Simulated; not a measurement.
# NdGe5, a composed functional: a self-consistent calculation at fixed positions

Program: an electronic-structure code (development build), plane waves with its own PAW datasets. The cell is a known structure type with other elements put in, at an estimated volume. It was generated, and needn't be a real material.

## Input

Lengths are in Å, energies in eV and positions fractional. Keys for the starting density, mixing and convergence are left out.

```yaml
crystal:
  lattice:
    - [2.887638, 5.001534, 0.0]
    - [-2.887638, 5.001534, 0.0]
    - [0.0, 0.0, 4.53451]
  atoms:
    - { symbol: Nd, position: [0.0, 0.0, 0.0] }
    - { symbol: Ge, position: [0.5, 0.5, 0.5] }
    - { symbol: Ge, position: [0.5, 0.0, 0.5] }
    - { symbol: Ge, position: [0.0, 0.5, 0.5] }
    - { symbol: Ge, position: [0.3333, 0.3334, 0.0] }
    - { symbol: Ge, position: [0.6666, 0.6667, 0.0] }
kpoints:
  mp_grid: { grid: [2, 2, 3], shift: [0, 0, 0] }
magnetization:
  spin_polarized: false
scf:
  occupations: { method: fermi_dirac }
hamiltonian:
  pseudopotentials: { kind: paw }
  xc: { exchange: pbe, correlation: pbe, exx: { coeff: 0.136 } }
basis:
  ecutwfc: 420
```

## Result

The hybrid ran on the mesh above. Its free energy and density were then corrected to a 4×4×4 mesh, by adding the change that a PBE run showed between the two meshes.

- Free energy: -28805.5019 eV per cell, -4800.9170 eV per atom (its zero depends on the PAW datasets)
- Valence electrons: 84
- Spin: not polarised

Electrons near each atom are the smooth valence density's integral over a sphere (radii in Å: Nd 1.40, Ge 1.40). The spheres may overlap, only waves up to 11 Å⁻¹ are summed, and the values aren't ionic charges.

| Atom | Electrons |
|---|---|
| Nd 1 | 11.50 |
| Ge 2 | 12.74 |
| Ge 3 | 12.74 |
| Ge 4 | 12.73 |
| Ge 5 | 12.78 |
| Ge 6 | 12.78 |

Long-wave Fourier components of the smooth valence density, as the integral over the cell of the density times exp(-iG·r), in electrons:

| h k l | d, Å | Re | Im |
|---|---|---|---|
| 0 1 0 | 5.002 | -13.8 | 0.00 |
| 1 0 0 | 5.002 | -13.8 | 0.00 |
| 1 1 0 | 5.002 | -13.8 | 0.00 |
| 0 0 1 | 4.535 | -1.93 | 0.00 |
| 0 1 1 | 3.359 | 7.42 | 0.00 |
| 0 1 -1 | 3.359 | 7.42 | 0.00 |
| 1 0 1 | 3.359 | 7.43 | 0.00 |
| 1 0 -1 | 3.359 | 7.43 | 0.00 |
| 1 1 1 | 3.359 | 7.43 | 0.00 |
| 1 1 -1 | 3.359 | 7.43 | 0.00 |
| 1 -1 0 | 2.888 | 15.5 | 0.01 |
| 1 2 0 | 2.888 | 15.5 | -0.01 |
| 2 1 0 | 2.888 | 15.5 | 0.01 |
| 0 2 0 | 2.501 | 22.2 | 0.01 |

This state isn't known to be the ground state. Spin polarisation was switched off, and a magnetic state may lie much lower.
